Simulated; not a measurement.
# Rb2Li2Cr2O8, r2SCAN: a self-consistent calculation at fixed positions

Program: an electronic-structure code (development build), plane waves with its own PAW datasets. The cell matches entry 2100902 of the Crystallography Open Database, at 1.002 times its volume per atom.

## Input

Lengths are in Å, energies in eV and positions fractional. Keys for the starting density, mixing and convergence are left out.

```yaml
crystal:
  lattice:
    - [5.40664153, 0.0, 0.0]
    - [-2.70332077, 4.68229309, 0.0]
    - [0.0, 0.0, 9.1827134]
  atoms:
    - { symbol: Rb, position: [0.0, 0.0, 0.0] }
    - { symbol: Rb, position: [0.0, 0.0, 0.5] }
    - { symbol: Li, position: [0.3333, 0.6667, 0.182] }
    - { symbol: Li, position: [0.6667, 0.3333, 0.682] }
    - { symbol: Cr, position: [0.3333, 0.6667, 0.7951] }
    - { symbol: Cr, position: [0.6667, 0.3333, 0.2951] }
    - { symbol: O, position: [0.3333, 0.6667, 0.9731] }
    - { symbol: O, position: [0.6667, 0.3333, 0.4731] }
    - { symbol: O, position: [0.3864, 0.349, 0.2387] }
    - { symbol: O, position: [0.651, 0.0374, 0.2387] }
    - { symbol: O, position: [0.9626, 0.6136, 0.2387] }
    - { symbol: O, position: [0.349, 0.3864, 0.7387] }
    - { symbol: O, position: [0.0374, 0.651, 0.7387] }
    - { symbol: O, position: [0.6136, 0.9626, 0.7387] }
kpoints:
  mp_grid: { grid: [4, 4, 2], shift: [0.0, 0.0, 0.0] }
magnetization:
  spin_polarized: false
scf:
  occupations: { method: fermi_dirac }
  lower_state_search: "off"
hamiltonian:
  pseudopotentials: { kind: paw }
  xc: r2scan
basis:
  ecutwfc: 500
```

## Result

- Free energy: -18289.7306 eV per cell, -1306.4093 eV per atom (its zero depends on the PAW datasets)
- Energy extrapolated to zero smearing: -18289.7306 eV per cell
- Valence electrons: 100
- k-points at the start of the run: 14
- Spin: not polarised

Electrons near each atom are the smooth valence density's integral over a sphere (radii in Å: Rb 1.40, Li 1.40, Cr 1.40, O 0.95). The spheres may overlap, only waves up to 11 Å⁻¹ are summed, and the values aren't ionic charges.

| Atom | Electrons |
|---|---|
| Rb 1 | 7.46 |
| Rb 2 | 7.46 |
| Li 3 | 3.63 |
| Li 4 | 3.63 |
| Cr 5 | 16.94 |
| Cr 6 | 16.94 |
| O 7 | 5.74 |
| O 8 | 5.74 |
| O 9 | 5.73 |
| O 10 | 5.73 |
| O 11 | 5.73 |
| O 12 | 5.73 |
| O 13 | 5.73 |
| O 14 | 5.73 |

Long-wave Fourier components of the smooth valence density, as its integral over the cell times exp(-iG·r), in electrons:

| h k l | d, Å | Re | Im |
|---|---|---|---|
| 0 1 0 | 4.682 | -10.4 | 0.00 |
| 1 0 0 | 4.682 | -10.4 | 0.00 |
| 1 -1 0 | 4.682 | -10.5 | 0.00 |
| 0 0 2 | 4.591 | -31.5 | 7.61 |
| 0 1 1 | 4.171 | -20.2 | 15.5 |
| 0 1 -1 | 4.171 | 20.2 | 15.5 |
| 1 0 1 | 4.171 | 20.2 | -15.5 |
| 1 0 -1 | 4.171 | -20.2 | -15.5 |
| 1 -1 1 | 4.171 | -20.2 | 15.5 |
| 1 -1 -1 | 4.171 | 20.2 | 15.5 |
| 0 1 2 | 3.278 | 17.6 | -4.77 |
| 0 1 -2 | 3.278 | 17.6 | 4.77 |
| 1 0 2 | 3.278 | 17.6 | -4.77 |
| 1 0 -2 | 3.278 | 17.6 | 4.77 |

This state isn't known to be the ground state.
